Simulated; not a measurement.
# BiCs2, ωPBEh: a self-consistent calculation at fixed positions

Program: an electronic-structure code (development build), plane waves with its own PAW datasets. The cell is a known structure type with other elements put in, at an estimated volume. It was generated, and needn't be a real material.

## Input

Lengths are in Å, energies in eV and positions fractional. Keys for the starting density, mixing and convergence are left out.

```yaml
crystal:
  lattice:
    - [0.0, 4.005314, 4.005314]
    - [4.005314, 0.0, 4.005314]
    - [4.005314, 4.005314, 0.0]
  atoms:
    - { symbol: Bi, position: [0.0, 0.0, 0.0] }
    - { symbol: Cs, position: [0.25, 0.25, 0.25] }
    - { symbol: Cs, position: [0.75, 0.75, 0.75] }
kpoints:
  mp_grid: { grid: [2, 2, 2], shift: [0, 0, 0] }
magnetization:
  spin_polarized: false
scf:
  occupations: { method: fermi_dirac }
hamiltonian:
  pseudopotentials: { kind: paw }
  xc: wpbeh
basis:
  ecutwfc: 420
```

## Result

The hybrid ran on the mesh above. Its free energy and density were then corrected to a 4×4×4 mesh, by adding the change that a PBE run showed between the two meshes.

- Free energy: -23730.4319 eV per cell, -7910.1440 eV per atom (its zero depends on the PAW datasets)
- Valence electrons: 33
- k-points at the start of the run: 3
- Spin: not polarised

Electrons near each atom are the smooth valence density's integral over a sphere (radii in Å: Bi 1.40, Cs 1.40). The spheres may overlap, only waves up to 11 Å⁻¹ are summed, and the values aren't ionic charges.

| Atom | Electrons |
|---|---|
| Bi 1 | 13.01 |
| Cs 2 | 6.73 |
| Cs 3 | 6.73 |

Long-wave Fourier components of the smooth valence density, as its integral over the cell times exp(-iG·r), in electrons:

| h k l | d, Å | Re | Im |
|---|---|---|---|
| 0 0 1 | 4.625 | 11.4 | 0.00 |
| 0 1 0 | 4.625 | 11.4 | 0.00 |
| 1 0 0 | 4.625 | 11.4 | 0.00 |
| 1 1 1 | 4.625 | 11.4 | 0.00 |
| 0 1 1 | 4.005 | 0.97 | 0.00 |
| 1 0 1 | 4.005 | 0.97 | 0.00 |
| 1 1 0 | 4.005 | 0.97 | 0.00 |
| 0 1 -1 | 2.832 | 12.6 | 0.00 |
| 1 0 -1 | 2.832 | 12.6 | 0.00 |
| 1 1 2 | 2.832 | 12.6 | 0.00 |
| 1 2 1 | 2.832 | 12.6 | 0.00 |
| 1 -1 0 | 2.832 | 12.6 | 0.00 |
| 2 1 1 | 2.832 | 12.6 | 0.00 |
| 0 1 2 | 2.415 | 5.91 | 0.00 |

This state isn't known to be the ground state.
